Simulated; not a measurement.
# Li4Zn2Ge2O8, r2SCAN: a self-consistent calculation at fixed positions

Program: an electronic-structure code (development build), plane waves with its own PAW datasets. The cell is a known structure type with other elements put in, at an estimated volume. It was generated, and needn't be a real material.

## Input

Lengths are in Å, energies in eV and positions fractional. Keys for the starting density, mixing and convergence are left out.

```yaml
crystal:
  lattice:
    - [5.371348, 0.0, 0.0]
    - [0.0, 5.623375, 0.0]
    - [-0.007428, 0.0, 6.757904]
  atoms:
    - { symbol: Li, position: [0.05, 0.84, 0.89] }
    - { symbol: Li, position: [0.55, 0.16, 0.39] }
    - { symbol: Li, position: [0.54, 0.689, 0.114] }
    - { symbol: Li, position: [0.04, 0.311, 0.614] }
    - { symbol: Zn, position: [0.5253, 0.67983, 0.64247] }
    - { symbol: Zn, position: [0.0253, 0.32017, 0.14247] }
    - { symbol: Ge, position: [0.02507, 0.82275, 0.38942] }
    - { symbol: Ge, position: [0.52507, 0.17725, 0.88942] }
    - { symbol: O, position: [0.64052, 0.34149, 0.65309] }
    - { symbol: O, position: [0.14052, 0.65851, 0.15309] }
    - { symbol: O, position: [0.64566, 0.85216, 0.88273] }
    - { symbol: O, position: [0.14566, 0.14784, 0.38273] }
    - { symbol: O, position: [0.66495, 0.81335, 0.39573] }
    - { symbol: O, position: [0.16495, 0.18665, 0.89573] }
    - { symbol: O, position: [0.15131, 0.6802, 0.62928] }
    - { symbol: O, position: [0.65131, 0.3198, 0.12928] }
kpoints:
  mp_grid: { grid: [4, 3, 3], shift: [0.5, 0.5, 0.0] }
magnetization:
  spin_polarized: false
scf:
  occupations: { method: methfessel_paxton, width: 0.1427 }
  lower_state_search: "off"
hamiltonian:
  pseudopotentials: { kind: paw }
  xc: r2scan
basis:
  ecutwfc: 500
```

## Result

- Free energy: -20635.0366 eV per cell, -1289.6898 eV per atom (its zero depends on the PAW datasets)
- Energy extrapolated to zero smearing: -20635.0366 eV per cell
- Valence electrons: 112
- k-points at the start of the run: 12
- Spin: not polarised

Electrons near each atom are the smooth valence density's integral over a sphere (radii in Å: Li 1.40, Zn 1.40, Ge 1.40, O 0.95). The spheres may overlap, only waves up to 11 Å⁻¹ are summed, and the values aren't ionic charges.

| Atom | Electrons |
|---|---|
| Li 1 | 3.03 |
| Li 2 | 3.03 |
| Li 3 | 3.15 |
| Li 4 | 3.15 |
| Zn 5 | 11.64 |
| Zn 6 | 11.64 |
| Ge 7 | 13.38 |
| Ge 8 | 13.38 |
| O 9 | 5.64 |
| O 10 | 5.64 |
| O 11 | 5.67 |
| O 12 | 5.67 |
| O 13 | 5.66 |
| O 14 | 5.66 |
| O 15 | 5.65 |
| O 16 | 5.65 |

Long-wave Fourier components of the smooth valence density, as its integral over the cell times exp(-iG·r), in electrons:

| h k l | d, Å | Re | Im |
|---|---|---|---|
| 0 1 0 | 5.623 | 2.65 | 0.00 |
| 0 1 1 | 4.323 | -0.11 | -23.4 |
| 0 1 -1 | 4.323 | 0.11 | -23.4 |
| 1 0 -1 | 4.207 | -2.03 | 26.2 |
| 1 0 1 | 4.203 | -9.18 | -24.7 |
| 1 1 0 | 3.884 | -0.05 | 2.75 |
| 1 -1 0 | 3.884 | 0.05 | -2.75 |
| 0 0 2 | 3.379 | 0.54 | 2.49 |
| 1 1 -1 | 3.369 | -10.2 | 1.49 |
| 1 -1 -1 | 3.369 | -10.2 | 1.49 |
| 1 1 1 | 3.366 | -10.1 | 2.20 |
| 1 -1 1 | 3.366 | -10.1 | 2.20 |
| 0 1 2 | 2.896 | 6.51 | 35.2 |
| 0 1 -2 | 2.896 | 6.51 | -35.2 |

This state isn't known to be the ground state.
